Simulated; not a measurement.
# Au4Be2Ru, LDA with spin-orbit coupling: a self-consistent calculation at fixed positions

Program: an electronic-structure code (development build), plane waves with its own PAW datasets. The cell is a crystal's, with a point defect. It was generated, and needn't be a real material.

## Input

Lengths are in Å, energies in eV and positions fractional. Keys for the starting density, mixing and convergence are left out.

```yaml
crystal:
  lattice:
    - [0.16481, -0.041573, 5.073544]
    - [5.080654, 0.192077, 0.164537]
    - [2.638299, 4.751893, -2.49348]
  atoms:
    - { symbol: Au, position: [0.118197, 0.097789, 0.235422] }
    - { symbol: Au, position: [0.882935, 0.890169, 0.766232] }
    - { symbol: Au, position: [0.376135, 0.329833, 0.766153] }
    - { symbol: Au, position: [0.61296, 0.665822, 0.229798] }
    - { symbol: Be, position: [0.249564, 0.004104, 0.003214] }
    - { symbol: Be, position: [0.744619, 0.003888, 0.993968] }
    - { symbol: Ru, position: [0.262406, 0.942635, 0.703799] }
kpoints:
  mp_grid: { grid: [4, 4, 4], shift: [0.0, 0.0, 0.0] }
magnetization:
  noncollinear: true
  spin_orbit: true
scf:
  occupations: { method: fermi_dirac }
hamiltonian:
  pseudopotentials: { kind: paw_fr }
  xc: lda
basis:
  ecutwfc: 420
```

## Result

- Free energy: -57529.4428 eV per cell, -8218.4918 eV per atom (its zero depends on the PAW datasets)
- Energy extrapolated to zero smearing: -57529.3845 eV per cell
- Valence electrons: 96
- k-points at the start of the run: 36
- Spin: spinor wavefunctions, with every site's spin moment under 0.01 μB

Electrons near each atom are the smooth valence density's integral over a sphere (radii in Å: Au 1.40, Be 1.31, Ru 1.40). The spheres may overlap, only waves up to 11 Å⁻¹ are summed, and the values aren't ionic charges.

| Atom | Electrons |
|---|---|
| Au 1 | 18.20 |
| Au 2 | 18.41 |
| Au 3 | 18.38 |
| Au 4 | 18.12 |
| Be 5 | 5.03 |
| Be 6 | 4.29 |
| Ru 7 | 16.41 |

Long-wave Fourier components of the smooth valence density, as its integral over the cell times exp(-iG·r), in electrons:

| h k l | d, Å | Re | Im |
|---|---|---|---|
| 0 0 1 | 4.624 | 5.41 | 12.2 |
| 0 1 1 | 4.592 | 3.33 | 10.2 |
| 1 0 -1 | 4.481 | -12.1 | 4.05 |
| 1 0 0 | 4.405 | -0.94 | -13.3 |
| 0 1 0 | 4.302 | 22.9 | 4.99 |
| 1 1 0 | 3.704 | 1.80 | -11.1 |
| 1 -1 -1 | 3.468 | -8.52 | 6.96 |
| 1 1 1 | 2.952 | -36.9 | 3.03 |
| 1 -1 -2 | 2.868 | -35.9 | 5.72 |
| 1 1 -1 | 2.834 | 33.6 | 1.59 |
| 0 1 2 | 2.728 | -9.01 | -6.95 |
| 1 -1 0 | 2.689 | 37.0 | -8.33 |
| 1 0 -2 | 2.658 | 4.42 | 6.73 |
| 1 0 1 | 2.610 | 7.90 | 2.44 |

This state isn't known to be the ground state.
